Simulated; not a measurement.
# O6NiMoSr2, PBE +U: a self-consistent calculation at fixed positions

Program: an electronic-structure code (development build), plane waves with its own PAW datasets. The cell is strained, with displaced atoms. It was generated, and needn't be a real material.

## Input

Lengths are in Å, energies in eV and positions fractional. Keys for the starting density, mixing and convergence are left out.

```yaml
crystal:
  lattice:
    - [0.000752, 5.606922, -0.011081]
    - [5.61443, 0.000752, -0.004063]
    - [2.810481, 2.811719, -4.002603]
  atoms:
    - { symbol: O, position: [0.176521, 0.230597, 0.564264] }
    - { symbol: O, position: [0.739737, 0.722587, 0.509361] }
    - { symbol: Ni, position: [0.504022, 0.475333, 0.039385] }
    - { symbol: Mo, position: [0.003782, 0.019566, 0.987338] }
    - { symbol: Sr, position: [0.763987, 0.220474, 0.535078] }
    - { symbol: Sr, position: [0.288174, 0.746992, 0.464614] }
    - { symbol: O, position: [0.183057, 0.283439, 0.988827] }
    - { symbol: O, position: [0.298709, 0.757617, 0.008169] }
    - { symbol: O, position: [0.767401, 0.688679, 0.058423] }
    - { symbol: O, position: [0.745216, 0.19217, 0.003964] }
kpoints:
  mp_grid: { grid: [4, 4, 5], shift: [0.0, 0.0, 0.5] }
magnetization:
  spin_polarized: true
  magnetic_field: -322.0
scf:
  occupations: { method: fermi_dirac }
hamiltonian:
  pseudopotentials: { kind: paw }
  xc: pbe
  hubbard:
    projectors: all-electron-ortho-atomic
    sites:
      - { species: Mo, l: d, u_eff: 2.27 }
      - { species: Ni, l: d, u_eff: 1.71 }
basis:
  ecutwfc: 420
```

## Result

- Free energy: -21290.5841 eV per cell, -2129.0584 eV per atom (its zero depends on the PAW datasets)
- Energy extrapolated to zero smearing: -21290.5838 eV per cell
- Valence electrons: 88
- k-points at the start of the run: 42
- Spin: collinear
- Total spin moment of the cell: about -2.0 μB

Electrons near each atom are the smooth valence density's integral over a sphere (radii in Å: O 0.95, Ni 1.38, Mo 1.40, Sr 1.40). The spheres may overlap, only waves up to 11 Å⁻¹ are summed, and the values aren't ionic charges. The spin moments are the program's own, from other spheres that don't overlap.

| Atom | Electrons | Spin moment, μB |
|---|---|---|
| O 1 | 5.90 | -0.03 |
| O 2 | 5.64 | -0.08 |
| Ni 3 | 17.60 | -1.53 |
| Mo 4 | 14.44 | -0.03 |
| Sr 5 | 8.09 | 0.00 |
| Sr 6 | 8.08 | 0.00 |
| O 7 | 5.77 | -0.03 |
| O 8 | 5.66 | -0.08 |
| O 9 | 5.70 | -0.07 |
| O 10 | 5.88 | -0.03 |

Long-wave Fourier components of the smooth valence density, as its integral over the cell times exp(-iG·r), in electrons:

| h k l | d, Å | Re | Im |
|---|---|---|---|
| 1 0 1 | 4.598 | -3.90 | 5.28 |
| 0 1 1 | 4.597 | 0.21 | 1.40 |
| 0 1 0 | 4.591 | -5.40 | -3.21 |
| 1 0 0 | 4.581 | -3.31 | 1.67 |
| 0 0 1 | 3.995 | 22.4 | -2.50 |
| 1 1 1 | 3.968 | 21.7 | -0.96 |
| 1 -1 0 | 3.967 | 21.1 | 6.28 |
| 1 1 2 | 2.821 | 18.9 | -4.67 |
| 1 -1 1 | 2.817 | 16.1 | -2.99 |
| 1 -1 -1 | 2.812 | 20.2 | 0.03 |
| 1 1 0 | 2.810 | 20.1 | -5.24 |
| 0 2 1 | 2.807 | 21.1 | -0.49 |
| 2 0 1 | 2.803 | 21.6 | -2.40 |
| 1 0 2 | 2.409 | 0.08 | 6.29 |

This state isn't known to be the ground state.
